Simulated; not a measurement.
# Cr2H6Gd2, PBE: a self-consistent calculation at fixed positions

Program: an electronic-structure code (development build), plane waves with its own PAW datasets. The cell is a known structure type with other elements put in, at an estimated volume. It was generated, and needn't be a real material.

## Input

Lengths are in Å, energies in eV and positions fractional. Keys for the starting density, mixing and convergence are left out.

```yaml
crystal:
  lattice:
    - [3.64464864, 3.64464864, 0.0]
    - [0.0, 3.64464864, 3.64464864]
    - [3.64464864, 0.0, 3.64464864]
  atoms:
    - { symbol: Cr, position: [0.0, 0.0, 0.0], spin: 3.0 }
    - { symbol: Cr, position: [0.5, 0.5, 0.5], spin: 3.0 }
    - { symbol: H, position: [0.25, 0.75, 0.25] }
    - { symbol: H, position: [0.75, 0.25, 0.75] }
    - { symbol: H, position: [0.25, 0.25, 0.75] }
    - { symbol: H, position: [0.75, 0.75, 0.25] }
    - { symbol: H, position: [0.25, 0.75, 0.75] }
    - { symbol: H, position: [0.75, 0.25, 0.25] }
    - { symbol: Gd, position: [0.25, 0.25, 0.25], spin: 7.0 }
    - { symbol: Gd, position: [0.75, 0.75, 0.75], spin: 7.0 }
kpoints:
  mp_grid: { grid: [4, 4, 4], shift: [0.0, 0.0, 0.0] }
magnetization:
  spin_polarized: true
scf:
  occupations: { method: methfessel_paxton, width: 0.0237 }
hamiltonian:
  pseudopotentials: { kind: paw }
  xc: pbe
basis:
  ecutwfc: 420
```

## Result

- Free energy: -25517.4629 eV per cell, -2551.7463 eV per atom (its zero depends on the PAW datasets)
- Energy extrapolated to zero smearing: -25517.4629 eV per cell
- Valence electrons: 70
- k-points at the start of the run: 8
- Spin: collinear
- Total spin moment of the cell: about 14.0 μB

Electrons near each atom are the smooth valence density's integral over a sphere (radii in Å: Cr 1.40, H 0.66, Gd 1.40). The spheres may overlap, only waves up to 11 Å⁻¹ are summed, and the values aren't ionic charges. The spin moments are the program's own, from other spheres that don't overlap.

| Atom | Electrons | Spin moment, μB |
|---|---|---|
| Cr 1 | 13.64 | -0.11 |
| Cr 2 | 13.64 | -0.11 |
| H 3 | 0.69 | -0.01 |
| H 4 | 0.69 | -0.01 |
| H 5 | 0.69 | -0.01 |
| H 6 | 0.69 | -0.01 |
| H 7 | 0.69 | -0.01 |
| H 8 | 0.69 | -0.01 |
| Gd 9 | 15.78 | 6.88 |
| Gd 10 | 15.78 | 6.88 |

Long-wave Fourier components of the smooth valence density, as its integral over the cell times exp(-iG·r), in electrons:

| h k l | d, Å | Re | Im |
|---|---|---|---|
| 1 0 1 | 3.645 | -1.50 | 0.00 |
| 1 1 0 | 3.645 | -1.50 | 0.00 |
| 0 1 1 | 3.645 | -1.50 | 0.00 |
| 0 1 -1 | 2.577 | 33.6 | 0.00 |
| 1 0 -1 | 2.577 | 33.6 | 0.00 |
| 1 1 2 | 2.577 | 33.6 | 0.00 |
| 1 2 1 | 2.577 | 33.6 | 0.00 |
| 1 -1 0 | 2.577 | 33.6 | 0.00 |
| 2 1 1 | 2.577 | 33.6 | 0.00 |
| 0 0 2 | 2.104 | -2.94 | 0.00 |
| 0 2 0 | 2.104 | -2.94 | 0.00 |
| 2 0 0 | 2.104 | -2.94 | 0.00 |
| 2 2 2 | 2.104 | -2.94 | 0.00 |
| 2 0 2 | 1.822 | 25.0 | 0.00 |

A later search on this cell and these settings reached a state 2.6 meV per atom lower, so the state above isn't the ground state.
